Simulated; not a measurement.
# O4Gd2Na2, PBE +U: a self-consistent calculation at fixed positions

Program: an electronic-structure code (development build), plane waves with its own PAW datasets. The cell matches entry 1533708 of the Crystallography Open Database, at 1.023 times its volume per atom.

## Input

Lengths are in Å, energies in eV and positions fractional. Keys for the starting density, mixing and convergence are left out.

```yaml
crystal:
  lattice:
    - [-2.34795868, 2.34795868, 5.2992924]
    - [2.34795868, -2.34795868, 5.2992924]
    - [2.34795868, 2.34795868, -5.2992924]
  atoms:
    - { symbol: O, position: [0.219, 0.219, 0.0] }
    - { symbol: O, position: [0.969, 0.469, 0.5] }
    - { symbol: O, position: [0.531, 0.031, 0.5] }
    - { symbol: O, position: [0.781, 0.781, 0.0] }
    - { symbol: Gd, position: [0.0, 0.0, 0.0] }
    - { symbol: Gd, position: [0.75, 0.25, 0.5] }
    - { symbol: Na, position: [0.5, 0.5, 0.0] }
    - { symbol: Na, position: [0.25, 0.75, 0.5] }
kpoints:
  mp_grid: { grid: [4, 4, 5], shift: [0.0, 0.0, 0.0] }
magnetization:
  spin_polarized: true
scf:
  occupations: { method: fermi_dirac, width: 0.0679 }
hamiltonian:
  pseudopotentials: { kind: paw }
  xc: pbe
  hubbard: { projectors: atomic, sites: [{ species: Gd, l: f, u_eff: 3.07 }] }
basis:
  ecutwfc: 420
```

## Result

- Free energy: -23918.4672 eV per cell, -2989.8084 eV per atom (its zero depends on the PAW datasets)
- Energy extrapolated to zero smearing: -23918.4672 eV per cell
- Valence electrons: 78
- k-points at the start of the run: 42 (the crystal's symmetry wasn't imposed)
- Spin: collinear
- Total spin moment of the cell: about 0.0 μB

Electrons near each atom are the smooth valence density's integral over a sphere (radii in Å: O 0.95, Gd 1.40, Na 1.40). The spheres may overlap, only waves up to 11 Å⁻¹ are summed, and the values aren't ionic charges. The spin moments are the program's own, from other spheres that don't overlap.

| Atom | Electrons | Spin moment, μB |
|---|---|---|
| O 1 | 5.67 | -0.01 |
| O 2 | 5.67 | 0.01 |
| O 3 | 5.67 | 0.01 |
| O 4 | 5.67 | -0.01 |
| Gd 5 | 15.81 | -6.84 |
| Gd 6 | 15.81 | 6.84 |
| Na 7 | 8.45 | 0.00 |
| Na 8 | 8.45 | 0.00 |

Long-wave Fourier components of the smooth valence density, as its integral over the cell times exp(-iG·r), in electrons:

| h k l | d, Å | Re | Im |
|---|---|---|---|
| 0 1 0 | 4.293 | 7.82 | -7.82 |
| 0 1 -1 | 4.293 | 7.82 | 7.82 |
| 1 0 0 | 4.293 | 7.82 | 7.82 |
| 1 0 -1 | 4.293 | 7.82 | -7.82 |
| 1 2 -2 | 2.823 | -1.50 | 1.50 |
| 1 2 -1 | 2.823 | -1.50 | -1.50 |
| 2 1 -2 | 2.823 | -1.50 | -1.50 |
| 2 1 -1 | 2.823 | -1.50 | 1.50 |
| 0 2 -1 | 2.814 | 16.5 | 0.00 |
| 1 1 0 | 2.814 | 16.5 | 0.00 |
| 1 1 -2 | 2.814 | 16.5 | 0.00 |
| 2 0 -1 | 2.814 | 16.5 | 0.00 |
| 2 2 -2 | 2.650 | 43.2 | 0.00 |
| 1 -1 1 | 2.348 | 43.1 | 0.00 |

This state isn't known to be the ground state.
